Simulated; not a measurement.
# O4Ni2H2, PBE +U: a self-consistent calculation at fixed positions

Program: an electronic-structure code (development build), plane waves with its own PAW datasets. The cell is a known structure type with other elements put in, then strained and with its atoms displaced. It was generated, and needn't be a real material.

## Input

Lengths are in Å, energies in eV and positions fractional. Keys for the starting density, mixing and convergence are left out.

```yaml
crystal:
  lattice:
    - [3.145017, -0.048193, -0.021764]
    - [1.670302, -6.338861, -0.010777]
    - [0.027347, 6.5e-05, -3.891637]
  atoms:
    - { symbol: O, position: [0.107284, 0.846664, 0.720473] }
    - { symbol: O, position: [0.901081, 0.143581, 0.230873] }
    - { symbol: O, position: [0.308551, 0.401986, 0.724291] }
    - { symbol: O, position: [0.715622, 0.595796, 0.229006] }
    - { symbol: Ni, position: [0.661523, 0.644988, 0.77091], spin: 2, spin_axis: [0.45093, -0.0068, -0.89253] }
    - { symbol: Ni, position: [0.303766, 0.365853, 0.257587], spin: 2, spin_axis: [0.44334, -0.00691, 0.89633] }
    - { symbol: H, position: [0.513546, 0.966041, 0.553921] }
    - { symbol: H, position: [0.540997, 0.049035, 0.029475] }
kpoints:
  mp_grid: { grid: [6, 3, 5], shift: [0.0, 0.0, 0.5] }
magnetization:
  noncollinear: true
  spin_orbit: false
scf:
  occupations: { method: fermi_dirac }
hamiltonian:
  pseudopotentials: { kind: paw }
  xc: pbe
  hubbard:
    projectors: all-electron-ortho-atomic
    sites: [{ species: Ni, l: d, u_eff: 2.31 }]
basis:
  ecutwfc: 420
```

## Result

- Free energy: -13967.8498 eV per cell, -1745.9812 eV per atom (its zero depends on the PAW datasets)
- Energy extrapolated to zero smearing: -13967.7813 eV per cell
- Valence electrons: 62
- k-points at the start of the run: 90
- Spin: spinor wavefunctions
- Total spin moment of the cell: about (0.0, 0.0, -0.3) μB

Electrons near each atom are the smooth valence density's integral over a sphere (radii in Å: O 0.95, Ni 1.38, H 0.66). The spheres may overlap, only waves up to 11 Å⁻¹ are summed, and the values aren't ionic charges. The spin moments are the program's own, under a smooth weight round each atom that overlaps its neighbours', so an atom can show some of a neighbour's spin and they needn't add up to the total.

| Atom | Electrons | Spin moment (x, y, z), μB |
|---|---|---|
| O 1 | 5.42 | 0.00, 0.00, -0.21 |
| O 2 | 5.39 | 0.00, 0.00, -0.05 |
| O 3 | 5.56 | 0.00, 0.00, 0.05 |
| O 4 | 5.59 | 0.00, 0.00, -0.07 |
| Ni 5 | 17.95 | -0.01, 0.00, -1.14 |
| Ni 6 | 17.82 | 0.01, 0.00, 1.11 |
| H 7 | 0.36 | 0.00, 0.00, -0.08 |
| H 8 | 0.38 | 0.00, 0.00, 0.04 |

Eigenvalues of the Hubbard occupation matrices (spin and orbital together):

- Ni 5 3d: 0.31 0.37 0.80 0.93 0.94 0.96 0.98 0.99 0.99 0.99
- Ni 6 3d: 0.27 0.35 0.78 0.95 0.97 0.97 0.98 0.99 0.99 0.99

Long-wave Fourier components of the smooth valence density, as its integral over the cell times exp(-iG·r), in electrons:

| h k l | d, Å | Re | Im |
|---|---|---|---|
| 0 1 0 | 6.312 | -22.1 | 0.78 |
| 0 0 1 | 3.891 | 0.80 | -0.09 |
| 0 1 -1 | 3.313 | 22.8 | 0.64 |
| 0 1 1 | 3.312 | -24.2 | 1.98 |
| 0 2 0 | 3.156 | -3.62 | 0.14 |
| 1 1 0 | 3.073 | -6.25 | -0.41 |
| 1 0 0 | 3.029 | -7.94 | -1.08 |
| 1 2 0 | 2.557 | 32.2 | 0.85 |
| 1 -1 0 | 2.482 | 28.4 | 2.95 |
| 0 2 -1 | 2.452 | -9.73 | -2.51 |
| 0 2 1 | 2.451 | 9.25 | -6.64 |
| 1 1 1 | 2.428 | 12.2 | -1.06 |
| 1 0 1 | 2.406 | -10.6 | 0.63 |
| 1 1 -1 | 2.396 | -13.1 | -5.13 |

This state isn't known to be the ground state.
